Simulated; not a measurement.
# MnCo, PBE with spin-orbit coupling: a self-consistent calculation at fixed positions

Program: an electronic-structure code (development build), plane waves with its own PAW datasets. The cell is a known structure type with other elements put in, at an estimated volume. It was generated, and needn't be a real material.

## Input

Lengths are in Å, energies in eV and positions fractional. Keys for the starting density, mixing and convergence are left out.

```yaml
crystal:
  lattice:
    - [2.80709982, 0.0, 0.0]
    - [0.0, 2.80709982, 0.0]
    - [0.0, 0.0, 2.80709982]
  atoms:
    - { symbol: Mn, position: [0.0, 0.0, 0.0], spin: 2.58, spin_axis: [0.63621, 0.15484, 0.75581] }
    - { symbol: Co, position: [0.5, 0.5, 0.5], spin: 1.72, spin_axis: [-0.33489, 0.36513, 0.86863] }
kpoints:
  mp_grid: { grid: [6, 6, 6], shift: [0.0, 0.0, 0.0] }
magnetization:
  noncollinear: true
  spin_orbit: true
scf:
  occupations: { method: methfessel_paxton, width: 0.0313 }
hamiltonian:
  pseudopotentials: { kind: paw_fr }
  xc: pbe
basis:
  ecutwfc: 420
```

## Result

The moments were held by a constraint that the input above leaves out: spin_locking {"lock_directions": true}.

- Free energy: -9025.2232 eV per cell, -4512.6116 eV per atom (its zero depends on the PAW datasets)
- Energy extrapolated to zero smearing: -9025.2231 eV per cell
- Valence electrons: 32
- k-points at the start of the run: 112
- Spin: spinor wavefunctions
- Total spin moment of the cell: about (1.4, 0.9, 3.3) μB

Electrons near each atom are the smooth valence density's integral over a sphere (radii in Å: Mn 1.40, Co 1.39). The spheres may overlap, only waves up to 11 Å⁻¹ are summed, and the values aren't ionic charges. The spin moments are the program's own, under a smooth weight round each atom that overlaps its neighbours', so an atom can show some of a neighbour's spin and they needn't add up to the total.

| Atom | Electrons | Spin moment (x, y, z), μB |
|---|---|---|
| Mn 1 | 14.96 | 1.74, 0.43, 2.08 |
| Co 2 | 17.11 | -0.34, 0.48, 1.19 |

Long-wave Fourier components of the smooth valence density, as its integral over the cell times exp(-iG·r), in electrons:

| h k l | d, Å | Re | Im |
|---|---|---|---|
| 0 0 1 | 2.807 | -2.19 | 0.00 |
| 0 1 0 | 2.807 | -2.19 | 0.00 |
| 1 0 0 | 2.807 | -2.19 | 0.00 |
| 0 1 1 | 1.985 | 16.9 | 0.00 |
| 0 1 -1 | 1.985 | 16.9 | 0.00 |
| 1 0 1 | 1.985 | 16.9 | 0.00 |
| 1 0 -1 | 1.985 | 16.9 | 0.00 |
| 1 1 0 | 1.985 | 16.9 | 0.00 |
| 1 -1 0 | 1.985 | 16.9 | 0.00 |
| 1 1 1 | 1.621 | -1.91 | 0.00 |
| 1 1 -1 | 1.621 | -1.91 | 0.00 |
| 1 -1 1 | 1.621 | -1.91 | 0.00 |
| 1 -1 -1 | 1.621 | -1.91 | 0.00 |
| 0 0 2 | 1.403 | 11.1 | 0.00 |
